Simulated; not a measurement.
# Dy10Si6, PBE: a self-consistent calculation at fixed positions

Program: an electronic-structure code (development build), plane waves with its own PAW datasets. The cell matches entry 1536977 of the Crystallography Open Database, at 0.995 times its volume per atom.

## Input

Lengths are in Å, energies in eV and positions fractional. Keys for the starting density, mixing and convergence are left out.

```yaml
crystal:
  lattice:
    - [4.198366, 7.27178, 0.0]
    - [-4.198366, 7.27178, 0.0]
    - [0.0, 0.0, 6.303041]
  atoms:
    - { symbol: Dy, position: [0.6667, 0.6666, 0.0] }
    - { symbol: Dy, position: [0.3334, 0.3333, 0.5] }
    - { symbol: Dy, position: [0.3333, 0.3334, 0.0] }
    - { symbol: Dy, position: [0.6666, 0.6667, 0.5] }
    - { symbol: Dy, position: [0.24375, 0.75625, 0.25] }
    - { symbol: Dy, position: [0.24375, 0.0, 0.75] }
    - { symbol: Dy, position: [0.0, 0.24375, 0.25] }
    - { symbol: Dy, position: [0.75625, 0.24375, 0.75] }
    - { symbol: Dy, position: [0.75625, 0.0, 0.25] }
    - { symbol: Dy, position: [0.0, 0.75625, 0.75] }
    - { symbol: Si, position: [0.6065, 0.3935, 0.25] }
    - { symbol: Si, position: [0.6065, 0.0, 0.75] }
    - { symbol: Si, position: [0.0, 0.6065, 0.25] }
    - { symbol: Si, position: [0.3935, 0.6065, 0.75] }
    - { symbol: Si, position: [0.3935, 0.0, 0.25] }
    - { symbol: Si, position: [0.0, 0.3935, 0.75] }
kpoints:
  mp_grid: { grid: [3, 3, 3], shift: [0.0, 0.0, 0.0] }
magnetization:
  spin_polarized: false
scf:
  occupations: { method: fermi_dirac }
  lower_state_search: "off"
hamiltonian:
  pseudopotentials: { kind: paw }
  xc: pbe
basis:
  ecutwfc: 420
```

## Result

- Free energy: -109842.5985 eV per cell, -6865.1624 eV per atom (its zero depends on the PAW datasets)
- Energy extrapolated to zero smearing: -109838.9693 eV per cell
- Valence electrons: 224
- k-points at the start of the run: 10
- Spin: not polarised

Electrons near each atom are the smooth valence density's integral over a sphere (radii in Å: Dy 1.40, Si 1.40). The spheres may overlap, only waves up to 11 Å⁻¹ are summed, and the values aren't ionic charges.

| Atom | Electrons |
|---|---|
| Dy 1 | 17.99 |
| Dy 2 | 17.99 |
| Dy 3 | 17.99 |
| Dy 4 | 17.99 |
| Dy 5 | 17.91 |
| Dy 6 | 17.91 |
| Dy 7 | 17.91 |
| Dy 8 | 17.91 |
| Dy 9 | 17.91 |
| Dy 10 | 17.91 |
| Si 11 | 3.30 |
| Si 12 | 3.30 |
| Si 13 | 3.30 |
| Si 14 | 3.30 |
| Si 15 | 3.30 |
| Si 16 | 3.30 |

Long-wave Fourier components of the smooth valence density, as its integral over the cell times exp(-iG·r), in electrons:

| h k l | d, Å | Re | Im |
|---|---|---|---|
| 1 0 0 | 7.272 | -0.98 | 0.00 |
| 0 1 0 | 7.272 | -0.98 | 0.00 |
| 1 1 0 | 7.272 | -0.96 | 0.00 |
| 1 -1 0 | 4.198 | 27.4 | 0.00 |
| 2 1 0 | 4.198 | 27.4 | 0.00 |
| 1 2 0 | 4.198 | 27.4 | 0.00 |
| 2 0 0 | 3.636 | -52.0 | 0.00 |
| 0 2 0 | 3.636 | -52.0 | 0.00 |
| 2 2 0 | 3.636 | -52.0 | 0.00 |
| 1 -1 1 | 3.494 | 46.3 | 0.00 |
| 1 -1 -1 | 3.494 | -46.3 | 0.00 |
| 2 1 1 | 3.494 | -46.3 | 0.00 |
| 2 1 -1 | 3.494 | 46.3 | 0.00 |
| 1 2 1 | 3.494 | 46.3 | 0.00 |

This state isn't known to be the ground state.
